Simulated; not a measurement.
# BrBi2FeO4, PBE: a self-consistent calculation at fixed positions

Program: an electronic-structure code (development build), plane waves with its own PAW datasets. The cell is a known structure type with other elements put in, then strained and with its atoms displaced. It was generated, and needn't be a real material.

## Input

Lengths are in Å, energies in eV and positions fractional. Keys for the starting density, mixing and convergence are left out.

```yaml
crystal:
  lattice:
    - [3.867789, -0.034907, 0.115846]
    - [-0.034907, 3.752905, 0.043216]
    - [0.27257, 0.10168, 8.560284]
  atoms:
    - { symbol: Br, position: [0.99608, 0.010708, 0.50399] }
    - { symbol: Bi, position: [0.500297, 0.516824, 0.71789] }
    - { symbol: Bi, position: [0.516725, 0.527445, 0.276348] }
    - { symbol: Fe, position: [0.984431, 0.001518, 0.998028] }
    - { symbol: O, position: [0.498796, 0.020982, 0.844759] }
    - { symbol: O, position: [0.984401, 0.505299, 0.852936] }
    - { symbol: O, position: [0.493611, 0.009146, 0.154346] }
    - { symbol: O, position: [0.997965, 0.494537, 0.151699] }
kpoints:
  mp_grid: { grid: [5, 5, 2], shift: [0.0, 0.0, 0.0] }
magnetization:
  spin_polarized: false
scf:
  occupations: { method: fermi_dirac }
  lower_state_search: "off"
hamiltonian:
  pseudopotentials: { kind: paw }
  xc: pbe
basis:
  ecutwfc: 420
```

## Result

- Free energy: -34322.4101 eV per cell, -4290.3013 eV per atom (its zero depends on the PAW datasets)
- Energy extrapolated to zero smearing: -34322.3205 eV per cell
- Valence electrons: 77
- k-points at the start of the run: 26
- Spin: not polarised

Electrons near each atom are the smooth valence density's integral over a sphere (radii in Å: Br 1.40, Bi 1.40, Fe 1.40, O 0.95). The spheres may overlap, only waves up to 11 Å⁻¹ are summed, and the values aren't ionic charges.

| Atom | Electrons |
|---|---|
| Br 1 | 6.13 |
| Bi 2 | 12.83 |
| Bi 3 | 12.91 |
| Fe 4 | 15.07 |
| O 5 | 5.62 |
| O 6 | 5.58 |
| O 7 | 5.64 |
| O 8 | 5.61 |

Long-wave Fourier components of the smooth valence density, as its integral over the cell times exp(-iG·r), in electrons:

| h k l | d, Å | Re | Im |
|---|---|---|---|
| 0 0 1 | 8.546 | 17.3 | 0.17 |
| 0 0 2 | 4.273 | -8.67 | -0.53 |
| 1 0 0 | 3.862 | -2.69 | 2.69 |
| 0 1 0 | 3.752 | -2.37 | 1.30 |
| 1 0 1 | 3.604 | 12.7 | 1.29 |
| 0 1 1 | 3.466 | 12.2 | -0.54 |
| 1 0 -1 | 3.440 | 11.7 | 1.00 |
| 0 1 -1 | 3.405 | 11.0 | -1.13 |
| 1 0 2 | 2.958 | 28.1 | 1.07 |
| 0 1 2 | 2.854 | 26.6 | -1.35 |
| 0 0 3 | 2.849 | -0.29 | 1.32 |
| 0 1 -2 | 2.786 | 26.1 | -2.34 |
| 1 0 -2 | 2.780 | 27.9 | -0.34 |
| 1 -1 0 | 2.717 | 10.4 | 1.13 |

This state isn't known to be the ground state.
